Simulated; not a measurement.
# W2Cu4S8Rb2, a composed functional: a self-consistent calculation at fixed positions

Program: an electronic-structure code (development build), plane waves with its own PAW datasets. The cell is a known structure type with other elements put in, at an estimated volume. It was generated, and needn't be a real material.

## Input

Lengths are in Å, energies in eV and positions fractional. Keys for the starting density, mixing and convergence are left out.

```yaml
crystal:
  lattice:
    - [-7.527582, 0.0, 0.0]
    - [0.0, 0.0, 5.519751]
    - [0.0, 9.272835, 2.759876]
  atoms:
    - { symbol: W, position: [0.75, 0.49472, 0.21776] }
    - { symbol: W, position: [0.25, 0.71248, 0.78224] }
    - { symbol: Cu, position: [0.0, 0.6253, 0.0] }
    - { symbol: Cu, position: [0.5, 0.6253, 0.0] }
    - { symbol: Cu, position: [0.75, 0.99717, 0.21146] }
    - { symbol: Cu, position: [0.25, 0.20863, 0.78854] }
    - { symbol: S, position: [0.75, 0.1628, 0.408] }
    - { symbol: S, position: [0.25, 0.5708, 0.592] }
    - { symbol: S, position: [0.9924, 0.72653, 0.21834] }
    - { symbol: S, position: [0.0076, 0.94487, 0.78166] }
    - { symbol: S, position: [0.5076, 0.72653, 0.21834] }
    - { symbol: S, position: [0.4924, 0.94487, 0.78166] }
    - { symbol: S, position: [0.75, 0.3633, 0.0152] }
    - { symbol: S, position: [0.25, 0.3785, 0.9848] }
    - { symbol: Rb, position: [0.25, 0.17276, 0.36448] }
    - { symbol: Rb, position: [0.75, 0.53724, 0.63552] }
kpoints:
  mp_grid: { grid: [3, 4, 2], shift: [0.5, 0.5, 0.0] }
magnetization:
  spin_polarized: false
scf:
  occupations: { method: fermi_dirac, width: 0.0522 }
  lower_state_search: "off"
hamiltonian:
  pseudopotentials: { kind: paw }
  xc: { exchange: r2scan, correlation: pbe }
basis:
  ecutwfc: 500
```

## Result

- Free energy: -61126.1560 eV per cell, -3820.3848 eV per atom (its zero depends on the PAW datasets)
- Energy extrapolated to zero smearing: -61126.0970 eV per cell
- Valence electrons: 170
- k-points at the start of the run: 8
- Spin: not polarised

Electrons near each atom are the smooth valence density's integral over a sphere (radii in Å: W 1.40, Cu 1.40, S 1.32, Rb 1.40). The spheres may overlap, only waves up to 11 Å⁻¹ are summed, and the values aren't ionic charges.

| Atom | Electrons |
|---|---|
| W 1 | 12.94 |
| W 2 | 12.94 |
| Cu 3 | 18.76 |
| Cu 4 | 18.76 |
| Cu 5 | 18.76 |
| Cu 6 | 18.76 |
| S 7 | 5.53 |
| S 8 | 5.53 |
| S 9 | 5.55 |
| S 10 | 5.55 |
| S 11 | 5.55 |
| S 12 | 5.55 |
| S 13 | 5.57 |
| S 14 | 5.57 |
| Rb 15 | 7.45 |
| Rb 16 | 7.45 |

Long-wave Fourier components of the smooth valence density, as its integral over the cell times exp(-iG·r), in electrons:

| h k l | d, Å | Re | Im |
|---|---|---|---|
| 0 0 1 | 9.273 | 46.2 | 0.00 |
| 1 0 1 | 5.844 | 53.2 | 0.00 |
| 1 0 -1 | 5.844 | -53.2 | 0.00 |
| 0 1 0 | 5.290 | -20.4 | 17.8 |
| 0 1 1 | 5.290 | -20.4 | 17.8 |
| 0 0 2 | 4.636 | -20.6 | 0.00 |
| 1 1 0 | 4.328 | -7.49 | 1.92 |
| 1 1 1 | 4.328 | 7.49 | -1.92 |
| 1 -1 0 | 4.328 | 7.49 | 1.92 |
| 1 -1 -1 | 4.328 | -7.49 | -1.92 |
| 0 1 2 | 4.117 | -24.8 | 26.8 |
| 0 1 -1 | 4.117 | -24.8 | 26.8 |
| 1 0 2 | 3.948 | 28.0 | 0.00 |
| 1 0 -2 | 3.948 | -28.0 | 0.00 |

This state isn't known to be the ground state.
